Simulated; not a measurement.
# ClCd, r2SCAN: a self-consistent calculation at fixed positions

Program: an electronic-structure code (development build), plane waves with its own PAW datasets. The system is an isolated atom, molecule or cluster in a periodic box.

## Input

Lengths are in Å, energies in eV and positions fractional. Keys for the starting density, mixing and convergence are left out.

```yaml
crystal:
  lattice:
    - [11.232337, 0.0, 0.0]
    - [0.0, 11.232337, 0.0]
    - [0.0, 0.0, 11.232337]
  atoms:
    - { symbol: Cl, position: [0.5, 0.5, 0.411714029], spin: 1.0 }
    - { symbol: Cd, position: [0.5, 0.5, 0.588285971], spin: 0.0 }
kpoints:
  mp_grid: { grid: [1, 1, 1], shift: [0.0, 0.0, 0.0] }
magnetization:
  spin_polarized: true
scf:
  occupations: { method: fermi_dirac }
hamiltonian:
  pseudopotentials: { kind: paw }
  xc: r2scan
basis:
  ecutwfc: 500
```

## Result

- Free energy: -9350.3154 eV per cell, -4675.1577 eV per atom (its zero depends on the PAW datasets)
- Energy extrapolated to zero smearing: -9350.3153 eV per cell
- Valence electrons: 27
- k-points at the start of the run: 1
- Spin: collinear
- Total spin moment of the cell: about 1.0 μB

Electrons near each atom are the smooth valence density's integral over a sphere (radii in Å: Cl 1.28, Cd 1.40). The spheres may overlap, only waves up to 11 Å⁻¹ are summed, and the values aren't ionic charges. The spin moments are the program's own, from other spheres that don't overlap.

| Atom | Electrons | Spin moment, μB |
|---|---|---|
| Cl 1 | 6.54 | 0.09 |
| Cd 2 | 19.04 | 0.06 |

Long-wave Fourier components of the smooth valence density, as its integral over the cell times exp(-iG·r), in electrons:

| h k l | d, Å | Re | Im |
|---|---|---|---|
| 0 0 1 | 11.232 | -22.0 | 6.47 |
| 0 1 0 | 11.232 | -26.0 | 0.00 |
| 1 0 0 | 11.232 | -26.0 | 0.00 |
| 0 1 1 | 7.942 | 21.2 | -6.36 |
| 0 1 -1 | 7.942 | 21.2 | 6.36 |
| 1 0 1 | 7.942 | 21.2 | -6.36 |
| 1 0 -1 | 7.942 | 21.2 | 6.36 |
| 1 1 0 | 7.942 | 25.1 | 0.00 |
| 1 -1 0 | 7.942 | 25.1 | 0.00 |
| 1 1 1 | 6.485 | -20.5 | 6.25 |
| 1 1 -1 | 6.485 | -20.5 | -6.25 |
| 1 -1 1 | 6.485 | -20.5 | 6.25 |
| 1 -1 -1 | 6.485 | -20.5 | -6.25 |
| 0 0 2 | 5.616 | 10.3 | -10.2 |

This state isn't known to be the ground state.
